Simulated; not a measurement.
# S8Rh2Tm4, r2SCAN: a self-consistent calculation at fixed positions

Program: an electronic-structure code (development build), plane waves with its own PAW datasets. The cell is a known structure type with other elements put in, at an estimated volume. It was generated, and needn't be a real material.

## Input

Lengths are in Å, energies in eV and positions fractional. Keys for the starting density, mixing and convergence are left out.

```yaml
crystal:
  lattice:
    - [-5.436784, 0.0, 4.248549]
    - [5.436784, 0.0, 4.248549]
    - [0.0, 6.665066, 4.248549]
  atoms:
    - { symbol: S, position: [0.9917, 0.5503, 0.7518] }
    - { symbol: S, position: [0.3021, 0.7435, 0.2482] }
    - { symbol: S, position: [0.3003, 0.2417, 0.2518] }
    - { symbol: S, position: [0.4935, 0.5521, 0.7482] }
    - { symbol: Rh, position: [0.0, 0.0, 0.0] }
    - { symbol: Rh, position: [0.75, 0.25, 0.5] }
    - { symbol: Tm, position: [0.9299, 0.8355, 0.4446] }
    - { symbol: Tm, position: [0.2801, 0.3745, 0.5554] }
    - { symbol: Tm, position: [0.5855, 0.1799, 0.9446] }
    - { symbol: Tm, position: [0.1245, 0.5301, 0.0554] }
    - { symbol: S, position: [0.7767, 0.1163, 0.2208] }
    - { symbol: S, position: [0.3371, 0.9975, 0.7792] }
    - { symbol: S, position: [0.8663, 0.0267, 0.7208] }
    - { symbol: S, position: [0.7475, 0.5871, 0.2792] }
kpoints:
  mp_grid: { grid: [3, 3, 3], shift: [0.5, 0.5, 0.0] }
magnetization:
  spin_polarized: false
scf:
  occupations: { method: methfessel_paxton, width: 0.176 }
  lower_state_search: standard
hamiltonian:
  pseudopotentials: { kind: paw }
  xc: r2scan
total_charge: -1
basis:
  ecutwfc: 500
```

## Result

- Free energy: -71773.1004 eV per cell, -5126.6500 eV per atom (its zero depends on the PAW datasets)
- Energy extrapolated to zero smearing: -71773.0973 eV per cell
- Valence electrons: 175
- k-points at the start of the run: 8
- Spin: not polarised

Electrons near each atom are the smooth valence density's integral over a sphere (radii in Å: S 1.32, Rh 1.40, Tm 1.40). The spheres may overlap, only waves up to 11 Å⁻¹ are summed, and the values aren't ionic charges.

| Atom | Electrons |
|---|---|
| S 1 | 5.32 |
| S 2 | 5.32 |
| S 3 | 5.32 |
| S 4 | 5.32 |
| Rh 5 | 16.13 |
| Rh 6 | 16.13 |
| Tm 7 | 20.82 |
| Tm 8 | 20.82 |
| Tm 9 | 20.82 |
| Tm 10 | 20.82 |
| S 11 | 5.36 |
| S 12 | 5.36 |
| S 13 | 5.36 |
| S 14 | 5.36 |

Long-wave Fourier components of the smooth valence density, as its integral over the cell times exp(-iG·r), in electrons:

| h k l | d, Å | Re | Im |
|---|---|---|---|
| 0 1 0 | 5.983 | -0.49 | -24.7 |
| 0 1 1 | 5.983 | 24.7 | -0.49 |
| 1 0 0 | 5.983 | 24.7 | -0.49 |
| 1 0 1 | 5.983 | -0.49 | -24.7 |
| 1 -1 1 | 4.213 | -32.5 | 0.00 |
| 1 -1 -1 | 4.213 | -32.5 | 0.00 |
| 0 1 2 | 3.702 | -3.95 | 6.28 |
| 0 1 -1 | 3.702 | -6.28 | -3.95 |
| 1 0 2 | 3.702 | -6.28 | -3.95 |
| 1 0 -1 | 3.702 | -3.95 | 6.28 |
| 1 1 0 | 3.583 | 9.94 | 60.7 |
| 1 1 2 | 3.583 | 9.94 | 60.7 |
| 0 2 1 | 3.348 | 35.2 | -37.9 |
| 2 0 1 | 3.348 | 35.2 | -37.9 |

This state isn't known to be the ground state.
